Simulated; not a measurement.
# TiS2, a composed functional: a self-consistent calculation at fixed positions

Program: an electronic-structure code (development build), plane waves with its own PAW datasets. The cell is a crystal's, with a point defect. It was generated, and needn't be a real material.

## Input

Lengths are in Å, energies in eV and positions fractional. Keys for the starting density, mixing and convergence are left out.

```yaml
crystal:
  lattice:
    - [1.710033, 2.965072, 0.000491]
    - [-1.723237, 2.972695, -7.2e-05]
    - [0.001007, 0.000432, 6.135025]
  atoms:
    - { symbol: Ti, position: [0.005613, 0.992516, 0.000326] }
    - { symbol: S, position: [0.343458, 0.32787, 0.247832] }
    - { symbol: S, position: [0.681301, 0.667724, 0.772381] }
kpoints:
  mp_grid: { grid: [6, 6, 3], shift: [0.0, 0.5, 0.5] }
magnetization:
  spin_polarized: false
scf:
  occupations: { method: fermi_dirac }
hamiltonian:
  pseudopotentials: { kind: paw }
  xc: { exchange: r2scan, correlation: pbesol }
basis:
  ecutwfc: 500
```

## Result

- Free energy: -4329.6842 eV per cell, -1443.2281 eV per atom (its zero depends on the PAW datasets)
- Energy extrapolated to zero smearing: -4329.6823 eV per cell
- Valence electrons: 24
- k-points at the start of the run: 54
- Spin: not polarised

Electrons near each atom are the smooth valence density's integral over a sphere (radii in Å: Ti 1.40, S 1.32). The spheres may overlap, only waves up to 11 Å⁻¹ are summed, and the values aren't ionic charges.

| Atom | Electrons |
|---|---|
| Ti 1 | 10.91 |
| S 2 | 5.34 |
| S 3 | 5.42 |

Long-wave Fourier components of the smooth valence density, as its integral over the cell times exp(-iG·r), in electrons:

| h k l | d, Å | Re | Im |
|---|---|---|---|
| 0 0 1 | 6.135 | 11.0 | -0.09 |
| 0 0 2 | 3.067 | 1.99 | 0.65 |
| 0 1 0 | 2.978 | 4.60 | 0.31 |
| 1 1 0 | 2.969 | 4.36 | 0.26 |
| 1 0 0 | 2.966 | 4.58 | -0.04 |
| 0 1 -1 | 2.679 | 9.99 | 0.60 |
| 0 1 1 | 2.679 | 2.62 | 0.49 |
| 1 1 1 | 2.672 | 9.79 | -0.38 |
| 1 1 -1 | 2.672 | 2.71 | 0.10 |
| 1 0 1 | 2.671 | 2.67 | 0.31 |
| 1 0 -1 | 2.670 | 9.94 | -0.25 |
| 0 1 -2 | 2.137 | 6.61 | 0.45 |
| 0 1 2 | 2.136 | 5.72 | 0.15 |
| 1 1 2 | 2.134 | 6.65 | -0.25 |

This state isn't known to be the ground state.
